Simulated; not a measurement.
# VBi2O4Yb, r2SCAN: a self-consistent calculation at fixed positions

Program: an electronic-structure code (development build), plane waves with its own PAW datasets. The cell is a known structure type with other elements put in, then strained and with its atoms displaced. It was generated, and needn't be a real material.

## Input

Lengths are in Å, energies in eV and positions fractional. Keys for the starting density, mixing and convergence are left out.

```yaml
crystal:
  lattice:
    - [3.776838, 0.010519, -0.011499]
    - [0.010519, 3.727065, -0.023621]
    - [-0.026608, -0.05466, 8.696547]
  atoms:
    - { symbol: V, position: [0.005694, 0.990923, 0.492394] }
    - { symbol: Bi, position: [0.501951, 0.505445, 0.722566] }
    - { symbol: Bi, position: [0.476912, 0.512342, 0.282641] }
    - { symbol: O, position: [0.507071, 0.991058, 0.846511] }
    - { symbol: O, position: [0.005971, 0.480006, 0.851278] }
    - { symbol: O, position: [0.498693, 0.00393, 0.154361] }
    - { symbol: O, position: [0.014073, 0.499502, 0.149025] }
    - { symbol: Yb, position: [0.98497, 0.97731, 0.999468] }
kpoints:
  mp_grid: { grid: [5, 5, 2], shift: [0.5, 0.0, 0.0] }
magnetization:
  spin_polarized: false
scf:
  occupations: { method: fermi_dirac, width: 0.0806 }
  lower_state_search: standard
hamiltonian:
  pseudopotentials: { kind: paw }
  xc: r2scan
basis:
  ecutwfc: 500
```

## Result

- Free energy: -43816.9176 eV per cell, -5477.1147 eV per atom (its zero depends on the PAW datasets)
- Energy extrapolated to zero smearing: -43816.7831 eV per cell
- Valence electrons: 91
- k-points at the start of the run: 26
- Spin: not polarised

Electrons near each atom are the smooth valence density's integral over a sphere (radii in Å: V 1.40, Bi 1.40, O 0.95, Yb 1.40). The spheres may overlap, only waves up to 11 Å⁻¹ are summed, and the values aren't ionic charges.

| Atom | Electrons |
|---|---|
| V 1 | 11.65 |
| Bi 2 | 12.91 |
| Bi 3 | 12.91 |
| O 4 | 5.79 |
| O 5 | 5.78 |
| O 6 | 5.77 |
| O 7 | 5.77 |
| Yb 8 | 22.26 |

Long-wave Fourier components of the smooth valence density, as its integral over the cell times exp(-iG·r), in electrons:

| h k l | d, Å | Re | Im |
|---|---|---|---|
| 0 0 1 | 8.696 | 18.9 | -0.46 |
| 0 0 2 | 4.348 | 3.22 | 1.78 |
| 1 0 0 | 3.777 | 8.75 | -0.34 |
| 0 1 0 | 3.727 | 8.58 | 3.72 |
| 1 0 -1 | 3.472 | 14.2 | 2.49 |
| 1 0 1 | 3.457 | 10.6 | 1.48 |
| 0 1 -1 | 3.441 | 11.2 | 1.94 |
| 0 1 1 | 3.410 | 12.3 | 1.06 |
| 0 0 3 | 2.899 | -0.82 | -1.33 |
| 1 0 -2 | 2.860 | 38.1 | 1.71 |
| 0 1 -2 | 2.847 | 36.9 | 1.61 |
| 1 0 2 | 2.843 | 38.0 | 2.63 |
| 0 1 2 | 2.812 | 36.5 | 2.56 |
| 1 1 0 | 2.660 | 19.1 | 3.88 |

This state isn't known to be the ground state.
